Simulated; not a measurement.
# Li4O8Ga4, a composed functional: a self-consistent calculation at fixed positions

Program: an electronic-structure code (development build), plane waves with its own PAW datasets. The cell is a slab in vacuum. It was generated, and needn't be a real material.

## Input

Lengths are in Å, energies in eV and positions fractional. Keys for the starting density, mixing and convergence are left out.

```yaml
crystal:
  lattice:
    - [8.380551, 0.0, 0.0]
    - [-3.237385, -6.931357, 0.0]
    - [0.0, 0.0, 10.255986]
  atoms:
    - { symbol: Li, position: [0.136736, 0.094926, 0.309137] }
    - { symbol: Li, position: [0.263837, 0.422481, 0.125235] }
    - { symbol: Li, position: [0.516788, 0.833675, 0.204032] }
    - { symbol: Li, position: [0.819089, 0.668088, 0.244901] }
    - { symbol: O, position: [0.097078, 0.788082, 0.261116] }
    - { symbol: O, position: [0.345904, 0.593996, 0.282909] }
    - { symbol: O, position: [0.444417, 0.372987, 0.076285] }
    - { symbol: O, position: [0.735013, 0.347693, 0.186157] }
    - { symbol: Ga, position: [0.952693, 0.005552, 0.078825] }
    - { symbol: Ga, position: [0.197954, 0.8257, 0.100025] }
    - { symbol: Ga, position: [0.518677, 0.232844, 0.166407] }
    - { symbol: Ga, position: [0.629987, 0.600789, 1.4e-05] }
    - { symbol: O, position: [0.054947, 0.186205, 0.174516] }
    - { symbol: O, position: [0.136447, 0.555019, 0.029966] }
    - { symbol: O, position: [0.453868, 0.976222, 0.122388] }
    - { symbol: O, position: [0.711241, 0.762024, 0.123784] }
kpoints:
  mp_grid: { grid: [3, 3, 1], shift: [0.5, 0.5, 0.0] }
magnetization:
  spin_polarized: false
scf:
  occupations: { method: fermi_dirac, width: 0.1159 }
  lower_state_search: "off"
hamiltonian:
  pseudopotentials: { kind: paw }
  xc: { exchange: r2scan, correlation: pbe }
basis:
  ecutwfc: 500
```

## Result

- Free energy: -20519.2131 eV per cell, -1282.4508 eV per atom (its zero depends on the PAW datasets)
- Energy extrapolated to zero smearing: -20518.9369 eV per cell
- Valence electrons: 112
- k-points at the start of the run: 5
- Spin: not polarised

Electrons near each atom are the smooth valence density's integral over a sphere (radii in Å: Li 1.40, O 0.95, Ga 1.40). The spheres may overlap, only waves up to 11 Å⁻¹ are summed, and the values aren't ionic charges.

| Atom | Electrons |
|---|---|
| Li 1 | 2.97 |
| Li 2 | 3.85 |
| Li 3 | 4.10 |
| Li 4 | 3.03 |
| O 5 | 5.58 |
| O 6 | 5.35 |
| O 7 | 5.81 |
| O 8 | 5.67 |
| Ga 9 | 12.75 |
| Ga 10 | 12.37 |
| Ga 11 | 13.76 |
| Ga 12 | 12.57 |
| O 13 | 5.81 |
| O 14 | 5.42 |
| O 15 | 5.74 |
| O 16 | 5.79 |

Long-wave Fourier components of the smooth valence density, as its integral over the cell times exp(-iG·r), in electrons:

| h k l | d, Å | Re | Im |
|---|---|---|---|
| 0 0 1 | 10.256 | 64.5 | -68.6 |
| 1 0 0 | 7.593 | -6.92 | -6.54 |
| 0 1 0 | 6.931 | 0.41 | 10.4 |
| 1 -1 0 | 6.730 | 12.9 | -14.1 |
| 1 0 1 | 6.103 | -13.6 | 4.68 |
| 1 0 -1 | 6.103 | 2.25 | -1.48 |
| 0 1 1 | 5.743 | 0.67 | 0.02 |
| 0 1 -1 | 5.743 | -0.81 | 13.4 |
| 1 -1 1 | 5.627 | 1.72 | -8.22 |
| 1 -1 -1 | 5.627 | 23.3 | -7.55 |
| 0 0 2 | 5.128 | -0.38 | -55.1 |
| 1 1 0 | 4.294 | 21.9 | 3.38 |
| 1 0 2 | 4.250 | -1.13 | 8.87 |
| 1 0 -2 | 4.250 | 1.47 | -0.37 |

This state isn't known to be the ground state.
